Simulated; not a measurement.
# Tb2In2Ag4, PBE: a self-consistent calculation at fixed positions

Program: an electronic-structure code (development build), plane waves with its own PAW datasets. The cell matches entry 1509653 of the Crystallography Open Database, at 1.043 times its volume per atom.

## Input

Lengths are in Å, energies in eV and positions fractional. Keys for the starting density, mixing and convergence are left out.

```yaml
crystal:
  lattice:
    - [3.49702253, 6.99404506, 3.49702253]
    - [3.49702253, 0.0, 3.49702253]
    - [-3.49702253, 0.0, 3.49702253]
  atoms:
    - { symbol: Tb, position: [0.0, 0.5, 0.5], spin: 6.0 }
    - { symbol: Tb, position: [0.5, 0.5, 0.0], spin: 6.0 }
    - { symbol: In, position: [0.0, 0.0, 0.0] }
    - { symbol: In, position: [0.5, 0.0, 0.5] }
    - { symbol: Ag, position: [0.25, 0.25, 0.0] }
    - { symbol: Ag, position: [0.75, 0.25, 0.5] }
    - { symbol: Ag, position: [0.25, 0.75, 0.5] }
    - { symbol: Ag, position: [0.75, 0.75, 0.0] }
kpoints:
  mp_grid: { grid: [3, 5, 4], shift: [0.0, 0.0, 0.0] }
magnetization:
  spin_polarized: true
scf:
  occupations: { method: fermi_dirac }
hamiltonian:
  pseudopotentials: { kind: paw }
  xc: pbe
basis:
  ecutwfc: 420
```

## Result

- Free energy: -61448.2518 eV per cell, -7681.0315 eV per atom (its zero depends on the PAW datasets)
- Energy extrapolated to zero smearing: -61448.0358 eV per cell
- Valence electrons: 140
- k-points at the start of the run: 24
- Spin: collinear
- Total spin moment of the cell: about 11.8 μB

Electrons near each atom are the smooth valence density's integral over a sphere (radii in Å: Tb 1.40, In 1.40, Ag 1.40). The spheres may overlap, only waves up to 11 Å⁻¹ are summed, and the values aren't ionic charges. The spin moments are the program's own, from other spheres that don't overlap.

| Atom | Electrons | Spin moment, μB |
|---|---|---|
| Tb 1 | 16.77 | 5.82 |
| Tb 2 | 16.77 | 5.82 |
| In 3 | 11.47 | -0.01 |
| In 4 | 11.47 | -0.01 |
| Ag 5 | 18.11 | 0.00 |
| Ag 6 | 18.11 | 0.00 |
| Ag 7 | 18.11 | 0.00 |
| Ag 8 | 18.11 | 0.00 |

Long-wave Fourier components of the smooth valence density, as its integral over the cell times exp(-iG·r), in electrons:

| h k l | d, Å | Re | Im |
|---|---|---|---|
| 0 1 0 | 4.038 | -9.08 | 0.00 |
| 1 0 1 | 4.038 | -9.08 | 0.00 |
| 1 0 -1 | 4.038 | -9.08 | 0.00 |
| 2 1 0 | 4.038 | -9.08 | 0.00 |
| 1 1 1 | 3.497 | -13.1 | 0.00 |
| 1 1 -1 | 3.497 | -13.1 | 0.00 |
| 2 0 0 | 3.497 | -13.1 | 0.00 |
| 0 0 2 | 2.473 | 74.5 | 0.00 |
| 1 -1 1 | 2.473 | 74.5 | 0.00 |
| 1 -1 -1 | 2.473 | 74.5 | 0.00 |
| 2 2 0 | 2.473 | 74.5 | 0.00 |
| 3 1 1 | 2.473 | 74.5 | 0.00 |
| 3 1 -1 | 2.473 | 74.5 | 0.00 |
| 0 1 -2 | 2.109 | -6.23 | 0.00 |

This state isn't known to be the ground state. An open f shell has many self-consistent states, and a run often ends in a higher one.
